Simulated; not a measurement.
# Rh3Cr3Cd3, PBE: a self-consistent calculation at fixed positions

Program: an electronic-structure code (development build), plane waves with its own PAW datasets. The cell is a known structure type with other elements put in, at an estimated volume. It was generated, and needn't be a real material.

## Input

Lengths are in Å, energies in eV and positions fractional. Keys for the starting density, mixing and convergence are left out.

```yaml
crystal:
  lattice:
    - [6.405702, 0.0, 0.0]
    - [-3.202851, 5.547504, 0.0]
    - [0.0, 0.0, 3.835863]
  atoms:
    - { symbol: Rh, position: [0.2515, 0.0, 0.0] }
    - { symbol: Rh, position: [0.7485, 0.7485, 0.0] }
    - { symbol: Rh, position: [0.0, 0.2515, 0.0] }
    - { symbol: Cr, position: [0.5729, 0.0, 0.5] }
    - { symbol: Cr, position: [0.4271, 0.4271, 0.5] }
    - { symbol: Cr, position: [0.0, 0.5729, 0.5] }
    - { symbol: Cd, position: [0.0, 0.0, 0.5] }
    - { symbol: Cd, position: [0.3333, 0.6667, 0.0] }
    - { symbol: Cd, position: [0.6667, 0.3333, 0.0] }
kpoints:
  mp_grid: { grid: [3, 3, 5], shift: [0.0, 0.0, 0.0] }
magnetization:
  spin_polarized: false
scf:
  occupations: { method: fermi_dirac }
  lower_state_search: "off"
hamiltonian:
  pseudopotentials: { kind: paw }
  xc: pbe
basis:
  ecutwfc: 420
```

## Result

- Free energy: -54096.3294 eV per cell, -6010.7033 eV per atom (its zero depends on the PAW datasets)
- Energy extrapolated to zero smearing: -54096.0598 eV per cell
- Valence electrons: 153
- k-points at the start of the run: 12
- Spin: not polarised

Electrons near each atom are the smooth valence density's integral over a sphere (radii in Å: Rh 1.40, Cr 1.40, Cd 1.40). The spheres may overlap, only waves up to 11 Å⁻¹ are summed, and the values aren't ionic charges.

| Atom | Electrons |
|---|---|
| Rh 1 | 16.53 |
| Rh 2 | 16.53 |
| Rh 3 | 16.53 |
| Cr 4 | 13.12 |
| Cr 5 | 13.12 |
| Cr 6 | 13.12 |
| Cd 7 | 19.51 |
| Cd 8 | 19.44 |
| Cd 9 | 19.44 |

Long-wave Fourier components of the smooth valence density, as its integral over the cell times exp(-iG·r), in electrons:

| h k l | d, Å | Re | Im |
|---|---|---|---|
| 0 1 0 | 5.548 | 4.72 | 0.00 |
| 1 0 0 | 5.548 | 4.72 | 0.00 |
| 1 -1 0 | 5.548 | 4.70 | 0.00 |
| 0 0 1 | 3.836 | 21.3 | 0.00 |
| 1 1 0 | 3.203 | 19.0 | -6.51 |
| 1 -2 0 | 3.203 | 19.0 | -6.51 |
| 2 -1 0 | 3.203 | 19.0 | 6.51 |
| 0 1 1 | 3.155 | -9.18 | 0.00 |
| 0 1 -1 | 3.155 | -9.18 | 0.00 |
| 1 0 1 | 3.155 | -9.18 | 0.00 |
| 1 0 -1 | 3.155 | -9.18 | 0.00 |
| 1 -1 1 | 3.155 | -9.20 | 0.00 |
| 1 -1 -1 | 3.155 | -9.20 | 0.00 |
| 0 2 0 | 2.774 | 9.58 | 0.00 |

This state isn't known to be the ground state.
